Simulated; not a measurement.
# Ni2Br2, r2SCAN: a self-consistent calculation at fixed positions

Program: an electronic-structure code (development build), plane waves with its own PAW datasets. The cell is a known structure type with other elements put in, then strained and with its atoms displaced. It was generated, and needn't be a real material.

## Input

Lengths are in Å, energies in eV and positions fractional. Keys for the starting density, mixing and convergence are left out.

```yaml
crystal:
  lattice:
    - [2.837509, 2.146271, -0.095431]
    - [2.785905, -2.075788, -0.01777]
    - [1.118682, 0.127143, -6.489038]
  atoms:
    - { symbol: Ni, position: [0.482993, 0.936003, 0.974317] }
    - { symbol: Ni, position: [0.987234, 0.505814, 0.505383] }
    - { symbol: Br, position: [0.463622, 0.532993, 0.753206] }
    - { symbol: Br, position: [0.544128, 0.515637, 0.263017] }
kpoints:
  mp_grid: { grid: [5, 5, 3], shift: [0.5, 0.0, 0.0] }
magnetization:
  spin_polarized: false
scf:
  occupations: { method: gaussian, width: 0.01 }
  lower_state_search: "off"
hamiltonian:
  pseudopotentials: { kind: paw }
  xc: r2scan
basis:
  ecutwfc: 500
```

## Result

- Free energy: -17275.2896 eV per cell, -4318.8224 eV per atom (its zero depends on the PAW datasets)
- Energy extrapolated to zero smearing: -17275.2895 eV per cell
- Valence electrons: 50
- k-points at the start of the run: 38
- Spin: not polarised

Electrons near each atom are the smooth valence density's integral over a sphere (radii in Å: Ni 1.38, Br 1.40). The spheres may overlap, only waves up to 11 Å⁻¹ are summed, and the values aren't ionic charges.

| Atom | Electrons |
|---|---|
| Ni 1 | 17.78 |
| Ni 2 | 17.65 |
| Br 3 | 6.46 |
| Br 4 | 6.33 |

Long-wave Fourier components of the smooth valence density, as its integral over the cell times exp(-iG·r), in electrons:

| h k l | d, Å | Re | Im |
|---|---|---|---|
| 0 0 1 | 6.462 | -0.57 | 3.25 |
| 1 0 0 | 3.382 | -6.54 | -0.17 |
| 0 1 0 | 3.324 | -7.63 | 7.18 |
| 0 0 2 | 3.231 | 21.1 | 4.22 |
| 1 0 1 | 3.191 | -25.8 | -4.48 |
| 0 1 1 | 3.065 | 25.2 | 6.47 |
| 0 1 -1 | 2.857 | 26.7 | 3.12 |
| 1 0 -1 | 2.833 | -27.6 | -0.84 |
| 1 1 0 | 2.761 | -19.9 | -7.84 |
| 1 1 1 | 2.732 | 1.82 | -7.77 |
| 1 0 2 | 2.525 | 4.81 | -5.54 |
| 0 1 2 | 2.423 | 0.28 | 8.57 |
| 1 1 -1 | 2.381 | 1.24 | -3.24 |
| 1 1 2 | 2.328 | -22.6 | -7.77 |

This state isn't known to be the ground state.
